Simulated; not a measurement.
# InO, r2SCAN: a self-consistent calculation at fixed positions

Program: an electronic-structure code (development build), plane waves with its own PAW datasets. The cell is a known structure type with other elements put in, then strained and with its atoms displaced. It was generated, and needn't be a real material.

## Input

Lengths are in Å, energies in eV and positions fractional. Keys for the starting density, mixing and convergence are left out.

```yaml
crystal:
  lattice:
    - [0.003113, 2.388963, 2.400821]
    - [2.389021, -0.003775, 2.407709]
    - [2.387737, 2.394566, -0.00249]
  atoms:
    - { symbol: In, position: [0.992204, 0.988866, 0.968926] }
    - { symbol: O, position: [0.498673, 0.474436, 0.443457] }
kpoints:
  mp_grid: { grid: [6, 6, 6], shift: [0.0, 0.5, 0.5] }
magnetization:
  spin_polarized: false
scf:
  occupations: { method: fermi_dirac, width: 0.057 }
  lower_state_search: "off"
hamiltonian:
  pseudopotentials: { kind: paw }
  xc: r2scan
basis:
  ecutwfc: 500
```

## Result

- Free energy: -6179.6323 eV per cell, -3089.8161 eV per atom (its zero depends on the PAW datasets)
- Energy extrapolated to zero smearing: -6179.6280 eV per cell
- Valence electrons: 19
- k-points at the start of the run: 108
- Spin: not polarised

Electrons near each atom are the smooth valence density's integral over a sphere (radii in Å: In 1.40, O 0.95). The spheres may overlap, only waves up to 11 Å⁻¹ are summed, and the values aren't ionic charges.

| Atom | Electrons |
|---|---|
| In 1 | 11.39 |
| O 2 | 5.63 |

Long-wave Fourier components of the smooth valence density, as its integral over the cell times exp(-iG·r), in electrons:

| h k l | d, Å | Re | Im |
|---|---|---|---|
| 0 1 0 | 2.770 | 2.80 | -0.18 |
| 0 0 1 | 2.768 | 2.89 | -0.11 |
| 1 1 1 | 2.765 | 2.98 | 0.05 |
| 1 0 0 | 2.760 | 2.74 | 0.30 |
| 1 1 0 | 2.405 | 9.76 | 1.36 |
| 1 0 1 | 2.394 | 9.38 | 2.80 |
| 0 1 1 | 2.387 | 9.07 | 3.44 |
| 0 1 -1 | 1.700 | 5.92 | -0.91 |
| 1 2 1 | 1.696 | 5.18 | 2.82 |
| 2 1 1 | 1.693 | 5.39 | 2.46 |
| 1 0 -1 | 1.693 | 5.76 | -1.31 |
| 1 1 2 | 1.691 | 4.64 | 3.53 |
| 1 -1 0 | 1.690 | 5.89 | -0.42 |
| 1 2 0 | 1.451 | 1.09 | -0.03 |

This state isn't known to be the ground state.
